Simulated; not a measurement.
# AuZr2Sn3, PBE: a self-consistent calculation at fixed positions

Program: an electronic-structure code (development build), plane waves with its own PAW datasets. The cell is a known structure type with other elements put in, then strained and with its atoms displaced. It was generated, and needn't be a real material.

## Input

Lengths are in Å, energies in eV and positions fractional. Keys for the starting density, mixing and convergence are left out.

```yaml
crystal:
  lattice:
    - [3.943327, -0.015182, -0.038404]
    - [-0.015182, 3.994616, 0.018422]
    - [-0.084765, 0.04066, 8.624987]
  atoms:
    - { symbol: Au, position: [0.977048, 0.050534, 0.002577] }
    - { symbol: Zr, position: [0.949107, 0.458289, 0.736274] }
    - { symbol: Zr, position: [0.513638, 0.989181, 0.236172] }
    - { symbol: Sn, position: [0.492738, 0.534671, 0.996997] }
    - { symbol: Sn, position: [0.957243, 0.520559, 0.361537] }
    - { symbol: Sn, position: [0.459357, 0.966559, 0.616877] }
kpoints:
  mp_grid: { grid: [5, 5, 2], shift: [0.0, 0.0, 0.0] }
magnetization:
  spin_polarized: false
scf:
  occupations: { method: fermi_dirac }
  lower_state_search: "off"
hamiltonian:
  pseudopotentials: { kind: paw }
  xc: pbe
basis:
  ecutwfc: 420
```

## Result

- Free energy: -39590.2896 eV per cell, -6598.3816 eV per atom (its zero depends on the PAW datasets)
- Energy extrapolated to zero smearing: -39590.2015 eV per cell
- Valence electrons: 85
- k-points at the start of the run: 26
- Spin: not polarised

Electrons near each atom are the smooth valence density's integral over a sphere (radii in Å: Au 1.40, Zr 1.40, Sn 1.40). The spheres may overlap, only waves up to 11 Å⁻¹ are summed, and the values aren't ionic charges.

| Atom | Electrons |
|---|---|
| Au 1 | 18.05 |
| Zr 2 | 10.02 |
| Zr 3 | 10.14 |
| Sn 4 | 12.50 |
| Sn 5 | 12.32 |
| Sn 6 | 12.31 |

Long-wave Fourier components of the smooth valence density, as its integral over the cell times exp(-iG·r), in electrons:

| h k l | d, Å | Re | Im |
|---|---|---|---|
| 0 0 1 | 8.623 | 12.8 | -1.27 |
| 0 0 2 | 4.312 | 8.28 | -3.08 |
| 0 1 0 | 3.994 | 3.89 | -0.36 |
| 1 0 0 | 3.943 | 3.63 | 4.80 |
| 0 1 1 | 3.637 | 5.89 | -5.25 |
| 1 0 -1 | 3.612 | 1.65 | 1.17 |
| 0 1 -1 | 3.612 | 2.11 | -3.20 |
| 1 0 1 | 3.559 | 5.49 | 1.81 |
| 0 1 2 | 2.944 | 5.38 | -17.2 |
| 1 0 -2 | 2.938 | 5.25 | -16.3 |
| 0 1 -2 | 2.917 | 4.69 | 15.4 |
| 1 0 2 | 2.882 | -2.10 | 12.9 |
| 0 0 3 | 2.874 | 30.4 | 2.24 |
| 1 -1 0 | 2.817 | -8.10 | 4.17 |

This state isn't known to be the ground state.
